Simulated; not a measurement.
# Nb4Ir4Ge4, a composed functional: a self-consistent calculation at fixed positions

Program: an electronic-structure code (development build), plane waves with its own PAW datasets. The cell is strained, with displaced atoms. It was generated, and needn't be a real material.

## Input

Lengths are in Å, energies in eV and positions fractional. Keys for the starting density, mixing and convergence are left out.

```yaml
crystal:
  lattice:
    - [6.41272, -0.081497, 0.00524]
    - [-0.049141, 3.830613, 0.058288]
    - [0.006016, 0.110989, 7.223277]
  atoms:
    - { symbol: Nb, position: [0.004072, 0.255538, 0.71918] }
    - { symbol: Nb, position: [0.51696, 0.719001, 0.168045] }
    - { symbol: Nb, position: [0.447248, 0.251235, 0.848984] }
    - { symbol: Nb, position: [0.020861, 0.748492, 0.343646] }
    - { symbol: Ir, position: [0.370572, 0.251866, 0.435096] }
    - { symbol: Ir, position: [0.11713, 0.69486, 0.9252] }
    - { symbol: Ir, position: [0.866257, 0.273489, 0.067955] }
    - { symbol: Ir, position: [0.628368, 0.738846, 0.55989] }
    - { symbol: Ge, position: [0.728875, 0.200222, 0.379152] }
    - { symbol: Ge, position: [0.756393, 0.745624, 0.878942] }
    - { symbol: Ge, position: [0.231205, 0.277985, 0.122037] }
    - { symbol: Ge, position: [0.261185, 0.715064, 0.622432] }
kpoints:
  mp_grid: { grid: [3, 5, 3], shift: [0.0, 0.0, 0.5] }
magnetization:
  spin_polarized: false
scf:
  occupations: { method: fermi_dirac }
  lower_state_search: "off"
hamiltonian:
  pseudopotentials: { kind: paw }
  xc: { exchange: { slater: 0.77, pbe: 0.23 }, correlation: lyp }
basis:
  ecutwfc: 420
```

## Result

- Free energy: -81123.0265 eV per cell, -6760.2522 eV per atom (its zero depends on the PAW datasets)
- Energy extrapolated to zero smearing: -81122.9390 eV per cell
- Valence electrons: 176
- k-points at the start of the run: 23
- Spin: not polarised

Electrons near each atom are the smooth valence density's integral over a sphere (radii in Å: Nb 1.40, Ir 1.40, Ge 1.40). The spheres may overlap, only waves up to 11 Å⁻¹ are summed, and the values aren't ionic charges.

| Atom | Electrons |
|---|---|
| Nb 1 | 11.71 |
| Nb 2 | 11.47 |
| Nb 3 | 11.51 |
| Nb 4 | 11.38 |
| Ir 5 | 16.45 |
| Ir 6 | 16.80 |
| Ir 7 | 16.55 |
| Ir 8 | 16.41 |
| Ge 9 | 14.01 |
| Ge 10 | 13.94 |
| Ge 11 | 14.15 |
| Ge 12 | 14.10 |

Long-wave Fourier components of the smooth valence density, as the integral over the cell of the density times exp(-iG·r), in electrons:

| h k l | d, Å | Re | Im |
|---|---|---|---|
| 0 0 1 | 7.221 | 3.02 | 1.24 |
| 1 0 0 | 6.411 | 0.41 | -3.13 |
| 1 0 1 | 4.800 | 23.6 | 3.93 |
| 1 0 -1 | 4.789 | 16.7 | -2.91 |
| 0 1 0 | 3.828 | -10.3 | -0.36 |
| 0 0 2 | 3.610 | 15.5 | 6.30 |
| 0 1 1 | 3.426 | -26.1 | -7.37 |
| 0 1 -1 | 3.340 | 12.2 | -1.39 |
| 1 -1 0 | 3.325 | 1.45 | 7.72 |
| 1 1 0 | 3.251 | -6.41 | 7.43 |
| 2 0 0 | 3.206 | -13.5 | -2.10 |
| 1 0 2 | 3.149 | -18.4 | 5.38 |
| 1 0 -2 | 3.143 | 9.10 | -0.34 |
| 1 -1 -1 | 3.049 | 1.15 | 0.84 |

This state isn't known to be the ground state.
